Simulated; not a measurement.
# As2Cs6, a composed functional: a self-consistent calculation at fixed positions

Program: an electronic-structure code (development build), plane waves with its own PAW datasets. The cell is a known structure type with other elements put in, at an estimated volume. It was generated, and needn't be a real material.

## Input

Lengths are in Å, energies in eV and positions fractional. Keys for the starting density, mixing and convergence are left out.

```yaml
crystal:
  lattice:
    - [6.25946, 0.0, 0.0]
    - [-3.12973, 5.420856, 0.0]
    - [0.0, 0.0, 11.09782]
  atoms:
    - { symbol: As, position: [0.3333, 0.6667, 0.25] }
    - { symbol: As, position: [0.6666, 0.3333, 0.75] }
    - { symbol: Cs, position: [0.0, 0.0, 0.25] }
    - { symbol: Cs, position: [0.0, 0.0, 0.75] }
    - { symbol: Cs, position: [0.3333, 0.6667, 0.5833] }
    - { symbol: Cs, position: [0.6666, 0.3333, 0.0833] }
    - { symbol: Cs, position: [0.3333, 0.6667, 0.9167] }
    - { symbol: Cs, position: [0.6667, 0.3334, 0.4167] }
kpoints:
  mp_grid: { grid: [4, 4, 2], shift: [0.0, 0.0, 0.5] }
magnetization:
  spin_polarized: false
scf:
  occupations: { method: fermi_dirac }
  lower_state_search: "off"
hamiltonian:
  pseudopotentials: { kind: paw }
  xc: { exchange: r2scan, correlation: pbesol }
basis:
  ecutwfc: 500
```

## Result

- Free energy: -43919.9519 eV per cell, -5489.9940 eV per atom (its zero depends on the PAW datasets)
- Energy extrapolated to zero smearing: -43919.9465 eV per cell
- Valence electrons: 84
- k-points at the start of the run: 16
- Spin: not polarised

Electrons near each atom are the smooth valence density's integral over a sphere (radii in Å: As 1.40, Cs 1.40). The spheres may overlap, only waves up to 11 Å⁻¹ are summed, and the values aren't ionic charges.

| Atom | Electrons |
|---|---|
| As 1 | 13.92 |
| As 2 | 13.92 |
| Cs 3 | 6.71 |
| Cs 4 | 6.71 |
| Cs 5 | 6.70 |
| Cs 6 | 6.70 |
| Cs 7 | 6.70 |
| Cs 8 | 6.70 |

Long-wave Fourier components of the smooth valence density, as its integral over the cell times exp(-iG·r), in electrons:

| h k l | d, Å | Re | Im |
|---|---|---|---|
| 0 0 2 | 5.549 | -27.7 | 0.00 |
| 0 1 0 | 5.421 | -13.7 | 0.00 |
| 1 0 0 | 5.421 | -13.7 | -0.01 |
| 1 -1 0 | 5.421 | -13.8 | -0.01 |
| 0 1 1 | 4.871 | 12.9 | 0.00 |
| 0 1 -1 | 4.871 | -12.9 | 0.00 |
| 1 0 1 | 4.871 | -12.9 | -0.01 |
| 1 0 -1 | 4.871 | 12.9 | 0.00 |
| 1 -1 1 | 4.871 | 12.9 | 0.00 |
| 1 -1 -1 | 4.871 | -12.9 | 0.00 |
| 0 1 2 | 3.878 | -1.79 | 0.00 |
| 0 1 -2 | 3.878 | -1.79 | 0.00 |
| 1 0 2 | 3.878 | -1.79 | 0.01 |
| 1 0 -2 | 3.878 | -1.79 | 0.00 |

This state isn't known to be the ground state.
